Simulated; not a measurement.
# NaLi5Sn4, r2SCAN: a self-consistent calculation at fixed positions

Program: an electronic-structure code (development build), plane waves with its own PAW datasets. The cell is strained, with displaced atoms. It was generated, and needn't be a real material.

## Input

Lengths are in Å, energies in eV and positions fractional. Keys for the starting density, mixing and convergence are left out.

```yaml
crystal:
  lattice:
    - [4.629316, 0.071311, -0.025045]
    - [-2.252901, 4.026024, 0.064291]
    - [-2.350295, 1.452431, 10.606645]
  atoms:
    - { symbol: Na, position: [0.44484, 0.413545, 0.518571] }
    - { symbol: Li, position: [0.577184, 0.418254, 0.782609] }
    - { symbol: Li, position: [0.900387, 0.018564, 0.820904] }
    - { symbol: Sn, position: [0.658492, 0.163061, 0.278907] }
    - { symbol: Sn, position: [0.633859, 0.260142, 0.037864] }
    - { symbol: Li, position: [0.888004, 0.174999, 0.566294] }
    - { symbol: Sn, position: [0.223898, 0.748798, 0.641827] }
    - { symbol: Li, position: [0.04951, 0.896739, 0.188756] }
    - { symbol: Sn, position: [0.365799, 0.711334, 0.934081] }
    - { symbol: Li, position: [0.156095, 0.9054, 0.409453] }
kpoints:
  mp_grid: { grid: [5, 5, 2], shift: [0.0, 0.0, 0.5] }
magnetization:
  spin_polarized: false
scf:
  occupations: { method: cold, width: 0.0464 }
  lower_state_search: "off"
hamiltonian:
  pseudopotentials: { kind: paw }
  xc: r2scan
basis:
  ecutwfc: 500
```

## Result

- Free energy: -26669.0711 eV per cell, -2666.9071 eV per atom (its zero depends on the PAW datasets)
- Energy extrapolated to zero smearing: -26669.0711 eV per cell
- Valence electrons: 80
- k-points at the start of the run: 25
- Spin: not polarised

Electrons near each atom are the smooth valence density's integral over a sphere (radii in Å: Na 1.40, Li 1.40, Sn 1.40). The spheres may overlap, only waves up to 11 Å⁻¹ are summed, and the values aren't ionic charges.

| Atom | Electrons |
|---|---|
| Na 1 | 8.45 |
| Li 2 | 2.74 |
| Li 3 | 2.65 |
| Sn 4 | 12.39 |
| Sn 5 | 12.46 |
| Li 6 | 2.81 |
| Sn 7 | 12.44 |
| Li 8 | 2.70 |
| Sn 9 | 12.37 |
| Li 10 | 2.88 |

Long-wave Fourier components of the smooth valence density, as its integral over the cell times exp(-iG·r), in electrons:

| h k l | d, Å | Re | Im |
|---|---|---|---|
| 0 0 1 | 10.574 | 3.51 | 2.78 |
| 0 0 2 | 5.287 | 9.48 | -4.31 |
| 1 0 0 | 4.043 | -19.5 | -2.91 |
| 0 1 0 | 4.013 | 0.54 | -3.26 |
| 0 1 1 | 3.957 | -16.9 | -9.71 |
| 1 -1 -1 | 3.948 | -2.19 | -0.95 |
| 1 0 -1 | 3.944 | -23.9 | 5.73 |
| 1 -1 0 | 3.829 | -21.4 | -4.21 |
| 1 0 1 | 3.629 | 9.18 | 10.4 |
| 1 -1 -2 | 3.581 | 13.5 | -3.55 |
| 0 1 -1 | 3.576 | 18.3 | 7.51 |
| 0 0 3 | 3.525 | 11.5 | 16.2 |
| 0 1 2 | 3.460 | -12.5 | 1.62 |
| 1 0 -2 | 3.424 | -7.46 | -2.76 |

This state isn't known to be the ground state.
